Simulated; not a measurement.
# Cd2Rh4O8, a composed functional: a self-consistent calculation at fixed positions

Program: an electronic-structure code (development build), plane waves with its own PAW datasets. The cell is strained, with displaced atoms. It was generated, and needn't be a real material.

## Input

Lengths are in Å, energies in eV and positions fractional. Keys for the starting density, mixing and convergence are left out.

```yaml
crystal:
  lattice:
    - [0.023368, 4.367844, 4.341808]
    - [4.372544, -0.010909, 4.376085]
    - [4.35428, 4.383857, 0.007355]
  atoms:
    - { symbol: Cd, position: [0.003232, 0.007023, 0.997591] }
    - { symbol: Cd, position: [0.248551, 0.244545, 0.246516] }
    - { symbol: Rh, position: [0.642485, 0.623147, 0.624483] }
    - { symbol: Rh, position: [0.146536, 0.607616, 0.618095] }
    - { symbol: Rh, position: [0.60562, 0.617933, 0.142428] }
    - { symbol: Rh, position: [0.626237, 0.10743, 0.617198] }
    - { symbol: O, position: [0.380031, 0.396375, 0.398818] }
    - { symbol: O, position: [0.402974, 0.861696, 0.857777] }
    - { symbol: O, position: [0.397018, 0.388337, 0.827964] }
    - { symbol: O, position: [0.874784, 0.43092, 0.868014] }
    - { symbol: O, position: [0.823656, 0.387537, 0.394876] }
    - { symbol: O, position: [0.835981, 0.864327, 0.852021] }
    - { symbol: O, position: [0.409237, 0.820172, 0.368329] }
    - { symbol: O, position: [0.861213, 0.854864, 0.418904] }
kpoints:
  mp_grid: { grid: [4, 4, 4], shift: [0.0, 0.5, 0.0] }
magnetization:
  spin_polarized: false
scf:
  occupations: { method: fermi_dirac }
  lower_state_search: "off"
hamiltonian:
  pseudopotentials: { kind: paw }
  xc: { exchange: r2scan, correlation: pbesol }
basis:
  ecutwfc: 500
```

## Result

- Free energy: -46799.7703 eV per cell, -3342.8407 eV per atom (its zero depends on the PAW datasets)
- Energy extrapolated to zero smearing: -46799.7695 eV per cell
- Valence electrons: 156
- k-points at the start of the run: 32
- Spin: not polarised

Electrons near each atom are the smooth valence density's integral over a sphere (radii in Å: Cd 1.40, Rh 1.40, O 0.95). The spheres may overlap, only waves up to 11 Å⁻¹ are summed, and the values aren't ionic charges.

| Atom | Electrons |
|---|---|
| Cd 1 | 18.91 |
| Cd 2 | 18.85 |
| Rh 3 | 16.54 |
| Rh 4 | 16.80 |
| Rh 5 | 16.87 |
| Rh 6 | 16.70 |
| O 7 | 5.85 |
| O 8 | 5.77 |
| O 9 | 5.73 |
| O 10 | 5.77 |
| O 11 | 5.73 |
| O 12 | 5.72 |
| O 13 | 5.80 |
| O 14 | 5.79 |

Long-wave Fourier components of the smooth valence density, as its integral over the cell times exp(-iG·r), in electrons:

| h k l | d, Å | Re | Im |
|---|---|---|---|
| 0 1 0 | 5.062 | -7.74 | 6.53 |
| 1 1 1 | 5.045 | -6.37 | -12.6 |
| 0 0 1 | 5.034 | -8.82 | 5.45 |
| 1 0 0 | 5.009 | -8.89 | 5.69 |
| 1 0 1 | 4.381 | 0.33 | -0.84 |
| 1 1 0 | 4.355 | -1.17 | -1.59 |
| 0 1 1 | 4.352 | 2.13 | -1.14 |
| 0 1 -1 | 3.098 | 28.7 | -2.07 |
| 1 2 1 | 3.093 | 30.0 | 1.77 |
| 1 1 2 | 3.089 | 28.6 | 4.79 |
| 1 -1 0 | 3.086 | 29.0 | 4.51 |
| 2 1 1 | 3.079 | 28.9 | 2.66 |
| 1 0 -1 | 3.064 | 28.7 | -3.78 |
| 1 -1 1 | 2.645 | 22.8 | -25.4 |

This state isn't known to be the ground state.
